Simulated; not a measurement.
# Ir2Li2Ga4, a composed functional: a self-consistent calculation at fixed positions

Program: an electronic-structure code (development build), plane waves with its own PAW datasets. The cell is strained, with displaced atoms. It was generated, and needn't be a real material.

## Input

Lengths are in Å, energies in eV and positions fractional. Keys for the starting density, mixing and convergence are left out.

```yaml
crystal:
  lattice:
    - [-2.967756, 5.845813, 2.942048]
    - [2.893744, -0.048187, 2.96441]
    - [2.862648, 2.878898, -0.017091]
  atoms:
    - { symbol: Ir, position: [0.958946, 0.962189, 0.057765] }
    - { symbol: Ir, position: [0.467415, 0.505358, 0.967734] }
    - { symbol: Li, position: [0.260679, 0.7268, 0.485633] }
    - { symbol: Li, position: [0.752442, 0.256316, 0.539738] }
    - { symbol: Ga, position: [0.147092, 0.367645, 0.238623] }
    - { symbol: Ga, position: [0.627346, 0.886999, 0.260798] }
    - { symbol: Ga, position: [0.396362, 0.100329, 0.739015] }
    - { symbol: Ga, position: [0.842911, 0.657045, 0.710924] }
kpoints:
  mp_grid: { grid: [3, 5, 5], shift: [0.5, 0.5, 0.5] }
magnetization:
  spin_polarized: false
scf:
  occupations: { method: fermi_dirac }
  lower_state_search: "off"
hamiltonian:
  pseudopotentials: { kind: paw }
  xc: { exchange: { rpbe: 0.2, b88: 0.8 }, correlation: vwn5 }
basis:
  ecutwfc: 420
```

## Result

- Free energy: -39841.6289 eV per cell, -4980.2036 eV per atom (its zero depends on the PAW datasets)
- Energy extrapolated to zero smearing: -39841.5889 eV per cell
- Valence electrons: 92
- k-points at the start of the run: 38
- Spin: not polarised

Electrons near each atom are the smooth valence density's integral over a sphere (radii in Å: Ir 1.40, Li 1.40, Ga 1.40). The spheres may overlap, only waves up to 11 Å⁻¹ are summed, and the values aren't ionic charges.

| Atom | Electrons |
|---|---|
| Ir 1 | 16.46 |
| Ir 2 | 16.70 |
| Li 3 | 3.40 |
| Li 4 | 3.54 |
| Ga 5 | 12.65 |
| Ga 6 | 12.82 |
| Ga 7 | 12.72 |
| Ga 8 | 12.79 |

Long-wave Fourier components of the smooth valence density, as its integral over the cell times exp(-iG·r), in electrons:

| h k l | d, Å | Re | Im |
|---|---|---|---|
| 1 0 0 | 6.792 | -4.34 | 2.56 |
| 0 1 0 | 3.580 | 2.65 | 4.73 |
| 1 0 1 | 3.504 | -2.41 | -10.0 |
| 0 1 1 | 3.475 | -2.06 | -4.14 |
| 1 -1 0 | 3.413 | 20.5 | 4.34 |
| 2 0 0 | 3.396 | 11.9 | 9.78 |
| 0 0 1 | 3.364 | 14.4 | -1.70 |
| 1 1 1 | 3.338 | 22.3 | 6.06 |
| 1 1 0 | 2.967 | -13.9 | 8.01 |
| 2 0 1 | 2.912 | -12.4 | 5.59 |
| 1 -1 -1 | 2.896 | -12.5 | 6.85 |
| 2 -1 0 | 2.701 | 8.36 | 2.48 |
| 1 0 -1 | 2.686 | 1.50 | 4.43 |
| 2 1 1 | 2.672 | 2.23 | 2.15 |

This state isn't known to be the ground state.
